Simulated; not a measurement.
# Si7C7, PBE: a self-consistent calculation at fixed positions

Program: an electronic-structure code (development build), plane waves with its own PAW datasets. The cell matches entry 9000028 of the Crystallography Open Database, at 0.995 times its volume per atom.

## Input

Lengths are in Å, energies in eV and positions fractional. Keys for the starting density, mixing and convergence are left out.

```yaml
crystal:
  lattice:
    - [3.068097, 0.0, 0.0]
    - [-1.534049, 2.657054, 0.0]
    - [-1.534049, 0.885685, 17.565261]
  atoms:
    - { symbol: Si, position: [0.0, 0.0, 0.0] }
    - { symbol: Si, position: [0.191, 0.809, 0.573] }
    - { symbol: Si, position: [0.286, 0.714, 0.858] }
    - { symbol: Si, position: [0.429, 0.571, 0.287] }
    - { symbol: Si, position: [0.571, 0.429, 0.713] }
    - { symbol: Si, position: [0.714, 0.286, 0.142] }
    - { symbol: Si, position: [0.81, 0.19, 0.43] }
    - { symbol: C, position: [0.036, 0.964, 0.108] }
    - { symbol: C, position: [0.226, 0.774, 0.678] }
    - { symbol: C, position: [0.321, 0.679, 0.963] }
    - { symbol: C, position: [0.464, 0.536, 0.392] }
    - { symbol: C, position: [0.607, 0.393, 0.821] }
    - { symbol: C, position: [0.75, 0.25, 0.25] }
    - { symbol: C, position: [0.845, 0.155, 0.535] }
kpoints:
  mp_grid: { grid: [7, 7, 1], shift: [0.0, 0.0, 0.5] }
magnetization:
  spin_polarized: false
scf:
  occupations: { method: fermi_dirac }
  lower_state_search: "off"
hamiltonian:
  pseudopotentials: { kind: paw }
  xc: pbe
basis:
  ecutwfc: 420
```

## Result

- Free energy: -6209.9557 eV per cell, -443.5683 eV per atom (its zero depends on the PAW datasets)
- Energy extrapolated to zero smearing: -6209.9556 eV per cell
- Valence electrons: 56
- k-points at the start of the run: 16
- Spin: not polarised

Electrons near each atom are the smooth valence density's integral over a sphere (radii in Å: Si 1.40, C 1.06). The spheres may overlap, only waves up to 11 Å⁻¹ are summed, and the values aren't ionic charges.

| Atom | Electrons |
|---|---|
| Si 1 | 4.52 |
| Si 2 | 4.58 |
| Si 3 | 4.60 |
| Si 4 | 4.60 |
| Si 5 | 4.56 |
| Si 6 | 4.59 |
| Si 7 | 4.57 |
| C 8 | 4.29 |
| C 9 | 4.31 |
| C 10 | 4.29 |
| C 11 | 4.28 |
| C 12 | 4.25 |
| C 13 | 4.25 |
| C 14 | 4.28 |

Long-wave Fourier components of the smooth valence density, as its integral over the cell times exp(-iG·r), in electrons:

| h k l | d, Å | Re | Im |
|---|---|---|---|
| 0 0 1 | 17.565 | -0.06 | 0.04 |
| 0 0 2 | 8.783 | 0.02 | 0.00 |
| 0 0 3 | 5.855 | 0.06 | 0.14 |
| 0 0 4 | 4.391 | -0.26 | 0.10 |
| 0 0 5 | 3.513 | -0.20 | 0.05 |
| 0 0 6 | 2.928 | 0.10 | 0.22 |
| 0 1 0 | 2.654 | -1.49 | -0.23 |
| 1 0 0 | 2.654 | -1.49 | 0.23 |
| 1 -1 -1 | 2.654 | -1.49 | -0.23 |
| 0 1 1 | 2.644 | -2.77 | 0.99 |
| 1 0 -1 | 2.644 | -2.77 | -0.99 |
| 1 -1 0 | 2.644 | -2.77 | 0.99 |
| 0 1 -1 | 2.605 | 3.94 | 3.35 |
| 1 0 1 | 2.605 | 3.94 | -3.35 |

This state isn't known to be the ground state.
